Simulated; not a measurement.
# Ce3Au3Sn3, r2SCAN: a self-consistent calculation at fixed positions

Program: an electronic-structure code (development build), plane waves with its own PAW datasets. The cell is a known structure type with other elements put in, then strained and with its atoms displaced. It was generated, and needn't be a real material.

## Input

Lengths are in Å, energies in eV and positions fractional. Keys for the starting density, mixing and convergence are left out.

```yaml
crystal:
  lattice:
    - [3.880353, 6.74961, 0.02596]
    - [-3.903075, 6.762729, -0.077166]
    - [0.057015, -0.016345, 4.30517]
  atoms:
    - { symbol: Ce, position: [0.581231, 0.411953, 0.510084] }
    - { symbol: Ce, position: [0.415628, 0.998951, 0.492333] }
    - { symbol: Ce, position: [0.994364, 0.577568, 0.520361] }
    - { symbol: Au, position: [0.000539, 0.00025, 0.510496] }
    - { symbol: Au, position: [0.333498, 0.335514, 0.004674] }
    - { symbol: Au, position: [0.668335, 0.661948, 0.970129] }
    - { symbol: Sn, position: [0.248995, 0.74614, 0.002949] }
    - { symbol: Sn, position: [0.750693, 0.018797, 0.993346] }
    - { symbol: Sn, position: [0.004567, 0.252101, 0.023994] }
kpoints:
  mp_grid: { grid: [3, 3, 4], shift: [0.5, 0.5, 0.0] }
magnetization:
  spin_polarized: false
scf:
  occupations: { method: fermi_dirac }
  lower_state_search: standard
hamiltonian:
  pseudopotentials: { kind: paw }
  xc: r2scan
basis:
  ecutwfc: 500
```

## Result

- Free energy: -77381.3422 eV per cell, -8597.9269 eV per atom (its zero depends on the PAW datasets)
- Energy extrapolated to zero smearing: -77380.9815 eV per cell
- Valence electrons: 135
- k-points at the start of the run: 19
- Spin: not polarised

Electrons near each atom are the smooth valence density's integral over a sphere (radii in Å: Ce 1.40, Au 1.40, Sn 1.40). The spheres may overlap, only waves up to 11 Å⁻¹ are summed, and the values aren't ionic charges.

| Atom | Electrons |
|---|---|
| Ce 1 | 9.27 |
| Ce 2 | 9.25 |
| Ce 3 | 9.27 |
| Au 4 | 17.95 |
| Au 5 | 17.96 |
| Au 6 | 17.95 |
| Sn 7 | 12.27 |
| Sn 8 | 12.28 |
| Sn 9 | 12.29 |

Long-wave Fourier components of the smooth valence density, as the integral over the cell of the density times exp(-iG·r), in electrons:

| h k l | d, Å | Re | Im |
|---|---|---|---|
| 1 1 0 | 6.756 | 6.48 | -0.14 |
| 0 1 0 | 6.753 | 4.03 | -2.12 |
| 1 0 0 | 6.734 | 5.48 | -0.13 |
| 0 0 1 | 4.304 | 24.4 | 3.05 |
| 1 2 0 | 3.904 | 27.4 | 8.01 |
| 2 1 0 | 3.893 | 23.8 | -7.51 |
| 1 -1 0 | 3.891 | 23.6 | 7.33 |
| 0 1 -1 | 3.674 | -10.2 | 0.18 |
| 1 0 1 | 3.658 | -16.6 | -1.34 |
| 1 1 -1 | 3.642 | -12.2 | 1.06 |
| 1 1 1 | 3.618 | -11.6 | 0.51 |
| 1 0 -1 | 3.595 | -9.45 | 0.46 |
| 0 1 1 | 3.586 | -17.9 | -2.06 |
| 2 2 0 | 3.378 | 1.77 | 4.29 |

This state isn't known to be the ground state. Spin polarisation was switched off, and a magnetic state may lie much lower.
